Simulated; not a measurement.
# Au2I6Cs2, a composed functional: a self-consistent calculation at fixed positions

Program: an electronic-structure code (development build), plane waves with its own PAW datasets. The cell is strained, with displaced atoms. It was generated, and needn't be a real material.

## Input

Lengths are in Å, energies in eV and positions fractional. Keys for the starting density, mixing and convergence are left out.

```yaml
crystal:
  lattice:
    - [0.070256, 8.205697, 0.046053]
    - [8.070413, 0.070256, -0.112097]
    - [4.152148, 4.104365, -6.006569]
  atoms:
    - { symbol: Au, position: [0.006124, 0.98189, 0.00192] }
    - { symbol: Au, position: [0.550018, 0.510769, 0.966903] }
    - { symbol: I, position: [0.243528, 0.25133, 0.963297] }
    - { symbol: I, position: [0.20968, 0.779799, 0.986843] }
    - { symbol: I, position: [0.810758, 0.793936, 0.971189] }
    - { symbol: I, position: [0.760823, 0.263934, 0.968542] }
    - { symbol: I, position: [0.697045, 0.663814, 0.611678] }
    - { symbol: I, position: [0.262433, 0.272276, 0.396059] }
    - { symbol: Cs, position: [0.7312, 0.267973, 0.529568] }
    - { symbol: Cs, position: [0.260646, 0.737113, 0.53155] }
kpoints:
  mp_grid: { grid: [3, 3, 3], shift: [0.5, 0.5, 0.5] }
magnetization:
  spin_polarized: false
scf:
  occupations: { method: fermi_dirac }
  lower_state_search: "off"
hamiltonian:
  pseudopotentials: { kind: paw }
  xc: { exchange: slater, correlation: vwn5 }
basis:
  ecutwfc: 420
```

## Result

- Free energy: -80884.6721 eV per cell, -8088.4672 eV per atom (its zero depends on the PAW datasets)
- Energy extrapolated to zero smearing: -80884.6686 eV per cell
- Valence electrons: 158
- k-points at the start of the run: 14
- Spin: not polarised

Electrons near each atom are the smooth valence density's integral over a sphere (radii in Å: Au 1.40, I 1.40, Cs 1.40). The spheres may overlap, only waves up to 11 Å⁻¹ are summed, and the values aren't ionic charges.

| Atom | Electrons |
|---|---|
| Au 1 | 18.16 |
| Au 2 | 18.33 |
| I 3 | 15.09 |
| I 4 | 15.30 |
| I 5 | 15.22 |
| I 6 | 15.12 |
| I 7 | 15.58 |
| I 8 | 15.13 |
| Cs 9 | 6.66 |
| Cs 10 | 6.66 |

Long-wave Fourier components of the smooth valence density, as the integral over the cell of the density times exp(-iG·r), in electrons:

| h k l | d, Å | Re | Im |
|---|---|---|---|
| 1 0 0 | 6.799 | 4.49 | 3.06 |
| 0 1 1 | 6.773 | -0.54 | -2.36 |
| 1 0 1 | 6.726 | -2.18 | 0.28 |
| 0 1 0 | 6.601 | -5.82 | 0.20 |
| 0 0 1 | 5.971 | 54.8 | 16.3 |
| 1 1 1 | 5.803 | 49.5 | 14.8 |
| 1 -1 0 | 5.703 | 49.5 | -16.3 |
| 1 1 2 | 4.186 | 22.5 | -3.63 |
| 1 -1 -1 | 4.182 | 15.2 | -13.2 |
| 1 1 0 | 4.138 | 19.3 | -4.97 |
| 2 0 1 | 4.102 | 14.9 | -7.69 |
| 1 -1 1 | 4.068 | 21.8 | -7.19 |
| 0 2 1 | 4.034 | 12.1 | 16.3 |
| 0 1 2 | 3.610 | 27.6 | 1.59 |

This state isn't known to be the ground state.
